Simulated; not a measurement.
# B2Os3Lu, r2SCAN +U: a self-consistent calculation at fixed positions

Program: an electronic-structure code (development build), plane waves with its own PAW datasets. The cell is strained, with displaced atoms. It was generated, and needn't be a real material.

## Input

Lengths are in Å, energies in eV and positions fractional. Keys for the starting density, mixing and convergence are left out.

```yaml
crystal:
  lattice:
    - [5.333213, 0.007796, -0.03627]
    - [-2.659855, 4.583763, 0.059944]
    - [-0.020372, 0.027116, 2.953364]
  atoms:
    - { symbol: B, position: [0.326099, 0.658661, 0.97512] }
    - { symbol: B, position: [0.724199, 0.384182, 0.043349] }
    - { symbol: Os, position: [0.524213, 0.001365, 0.569705] }
    - { symbol: Os, position: [0.498774, 0.52083, 0.512054] }
    - { symbol: Os, position: [0.011941, 0.463417, 0.46317] }
    - { symbol: Lu, position: [0.039938, 0.965646, 0.94356] }
kpoints:
  mp_grid: { grid: [4, 4, 6], shift: [0.5, 0.0, 0.0] }
magnetization:
  spin_polarized: false
scf:
  occupations: { method: fermi_dirac }
  lower_state_search: "off"
hamiltonian:
  pseudopotentials: { kind: paw }
  xc: r2scan
  hubbard:
    projectors: all-electron-ortho-atomic
    sites: [{ species: Os, l: d, u_eff: 1.74 }]
basis:
  ecutwfc: 500
```

## Result

- Free energy: -49244.0698 eV per cell, -8207.3450 eV per atom (its zero depends on the PAW datasets)
- Energy extrapolated to zero smearing: -49244.0284 eV per cell
- Valence electrons: 79
- k-points at the start of the run: 48
- Spin: not polarised

Electrons near each atom are the smooth valence density's integral over a sphere (radii in Å: B 1.15, Os 1.40, Lu 1.40). The spheres may overlap, only waves up to 11 Å⁻¹ are summed, and the values aren't ionic charges.

| Atom | Electrons |
|---|---|
| B 1 | 3.94 |
| B 2 | 3.66 |
| Os 3 | 15.54 |
| Os 4 | 15.65 |
| Os 5 | 15.92 |
| Lu 6 | 23.15 |

Eigenvalues of the Hubbard occupation matrices (for one spin):

- Os 3 5d: 0.61 0.67 0.69 0.72 0.82
- Os 4 5d: 0.59 0.66 0.70 0.72 0.83
- Os 5 5d: 0.59 0.68 0.69 0.74 0.81

Long-wave Fourier components of the smooth valence density, as its integral over the cell times exp(-iG·r), in electrons:

| h k l | d, Å | Re | Im |
|---|---|---|---|
| 1 0 0 | 4.617 | 6.48 | -4.15 |
| 1 -1 0 | 4.604 | 4.51 | -2.10 |
| 0 1 0 | 4.587 | 5.61 | 3.56 |
| 0 0 1 | 2.953 | -7.17 | 8.23 |
| 2 -1 0 | 2.666 | 6.30 | -11.5 |
| 1 1 0 | 2.656 | 9.88 | -2.13 |
| 1 -2 0 | 2.649 | 5.72 | -14.9 |
| 1 -1 -1 | 2.510 | 16.0 | -14.5 |
| 0 1 1 | 2.504 | 18.4 | 13.6 |
| 1 0 -1 | 2.490 | 18.7 | -3.60 |
| 1 0 1 | 2.485 | 21.1 | -4.16 |
| 0 1 -1 | 2.462 | 21.9 | -5.48 |
| 1 -1 1 | 2.462 | 19.6 | -6.47 |
| 2 0 0 | 2.308 | 30.5 | -9.15 |

This state isn't known to be the ground state.
